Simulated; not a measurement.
# CaCN2, PBE: a self-consistent calculation at fixed positions

Program: an electronic-structure code (development build), plane waves with its own PAW datasets. The cell is strained, with displaced atoms. It was generated, and needn't be a real material.

## Input

Lengths are in Å, energies in eV and positions fractional. Keys for the starting density, mixing and convergence are left out.

```yaml
crystal:
  lattice:
    - [1.353795, -3.480861, 0.005078]
    - [0.008297, 2.030062, -3.062891]
    - [3.615066, 3.524965, 0.009945]
  atoms:
    - { symbol: Ca, position: [0.917199, 0.926969, 0.93931] }
    - { symbol: C, position: [0.467116, 0.401383, 0.504698] }
    - { symbol: "N", position: [0.350215, 0.679025, 0.108831] }
    - { symbol: "N", position: [0.654888, 0.359034, 0.896896] }
kpoints:
  mp_grid: { grid: [6, 6, 4], shift: [0.0, 0.5, 0.0] }
magnetization:
  spin_polarized: false
scf:
  occupations: { method: fermi_dirac, width: 0.1151 }
  lower_state_search: "off"
hamiltonian:
  pseudopotentials: { kind: paw }
  xc: pbe
basis:
  ecutwfc: 420
```

## Result

- Free energy: -2827.1101 eV per cell, -706.7775 eV per atom (its zero depends on the PAW datasets)
- Energy extrapolated to zero smearing: -2827.0842 eV per cell
- Valence electrons: 24
- k-points at the start of the run: 72
- Spin: not polarised

Electrons near each atom are the smooth valence density's integral over a sphere (radii in Å: Ca 1.40, C 1.06, N 1.02). The spheres may overlap, only waves up to 11 Å⁻¹ are summed, and the values aren't ionic charges.

| Atom | Electrons |
|---|---|
| Ca 1 | 9.54 |
| C 2 | 3.22 |
| N 3 | 4.57 |
| N 4 | 4.74 |

Long-wave Fourier components of the smooth valence density, as the integral over the cell of the density times exp(-iG·r), in electrons:

| h k l | d, Å | Re | Im |
|---|---|---|---|
| 0 0 1 | 4.519 | 10.6 | 2.73 |
| 1 -1 -1 | 3.152 | -2.42 | -1.73 |
| 1 0 0 | 3.105 | -1.05 | 2.52 |
| 0 1 0 | 3.062 | -0.18 | 1.69 |
| 1 0 -1 | 2.911 | 7.88 | 1.33 |
| 1 -1 0 | 2.885 | 4.96 | -0.79 |
| 0 1 1 | 2.865 | 5.90 | 5.12 |
| 1 -1 -2 | 2.363 | -0.09 | -4.20 |
| 1 0 1 | 2.310 | -0.68 | 3.97 |
| 0 1 -1 | 2.298 | 0.68 | 1.78 |
| 0 0 2 | 2.259 | 5.77 | 3.01 |
| 1 0 -2 | 2.084 | 5.52 | -1.24 |
| 0 1 2 | 2.063 | 3.33 | 2.46 |
| 1 -1 1 | 2.052 | 3.51 | 2.28 |

This state isn't known to be the ground state.
